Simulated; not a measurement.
# Mn2Sb2S4Br2Se, PBE: a self-consistent calculation at fixed positions

Program: an electronic-structure code (development build), plane waves with its own PAW datasets. The cell is a crystal's, with a point defect. It was generated, and needn't be a real material.

## Input

Lengths are in Å, energies in eV and positions fractional. Keys for the starting density, mixing and convergence are left out.

```yaml
crystal:
  lattice:
    - [-0.086273, 3.94762, 0.019984]
    - [6.610339, -2.115723, 0.01927]
    - [0.129155, -0.053481, -10.191357]
  atoms:
    - { symbol: Mn, position: [0.011609, 0.993597, 0.505389] }
    - { symbol: Sb, position: [0.326625, 0.555947, 0.815158] }
    - { symbol: Sb, position: [0.688924, 0.403924, 0.18123] }
    - { symbol: S, position: [0.932067, 0.893328, 0.748541] }
    - { symbol: S, position: [0.14012, 0.139669, 0.261249] }
    - { symbol: Br, position: [0.346374, 0.729377, 0.42126] }
    - { symbol: Br, position: [0.582591, 0.261504, 0.567912] }
    - { symbol: S, position: [0.382645, 0.730288, 0.040582] }
    - { symbol: S, position: [0.671745, 0.278075, 0.941632] }
    - { symbol: Mn, position: [0.073968, 0.012673, 0.997424] }
    - { symbol: Se, position: [0.016725, 0.195131, 0.74196] }
kpoints:
  mp_grid: { grid: [5, 3, 2], shift: [0.5, 0.5, 0.0] }
magnetization:
  spin_polarized: false
scf:
  occupations: { method: fermi_dirac }
  lower_state_search: "off"
hamiltonian:
  pseudopotentials: { kind: paw }
  xc: pbe
basis:
  ecutwfc: 420
```

## Result

- Free energy: -35405.3312 eV per cell, -3218.6665 eV per atom (its zero depends on the PAW datasets)
- Energy extrapolated to zero smearing: -35405.0451 eV per cell
- Valence electrons: 114
- k-points at the start of the run: 16
- Spin: not polarised

Electrons near each atom are the smooth valence density's integral over a sphere (radii in Å: Mn 1.40, Sb 1.40, S 1.32, Br 1.40, Se 1.40). The spheres may overlap, only waves up to 11 Å⁻¹ are summed, and the values aren't ionic charges.

| Atom | Electrons |
|---|---|
| Mn 1 | 14.05 |
| Sb 2 | 12.98 |
| Sb 3 | 12.85 |
| S 4 | 5.54 |
| S 5 | 5.17 |
| Br 6 | 5.99 |
| Br 7 | 6.12 |
| S 8 | 5.15 |
| S 9 | 5.26 |
| Mn 10 | 13.95 |
| Se 11 | 15.48 |

Long-wave Fourier components of the smooth valence density, as its integral over the cell times exp(-iG·r), in electrons:

| h k l | d, Å | Re | Im |
|---|---|---|---|
| 0 0 1 | 10.191 | 9.31 | 16.3 |
| 0 1 0 | 6.562 | 13.7 | -17.7 |
| 0 1 1 | 5.537 | -5.77 | 3.03 |
| 0 1 -1 | 5.498 | -13.6 | -6.16 |
| 0 0 2 | 5.096 | 0.81 | -0.32 |
| 0 1 2 | 4.040 | 15.1 | 11.7 |
| 0 1 -2 | 4.010 | 35.7 | 15.0 |
| 1 -1 0 | 3.824 | 24.2 | 4.47 |
| 1 0 0 | 3.733 | 20.9 | -8.89 |
| 1 -1 -1 | 3.595 | 21.7 | -11.1 |
| 1 -1 1 | 3.566 | -25.7 | 6.89 |
| 1 0 -1 | 3.514 | -14.4 | -14.1 |
| 1 0 1 | 3.497 | 5.74 | 9.96 |
| 0 0 3 | 3.397 | -13.5 | -10.0 |

This state isn't known to be the ground state.
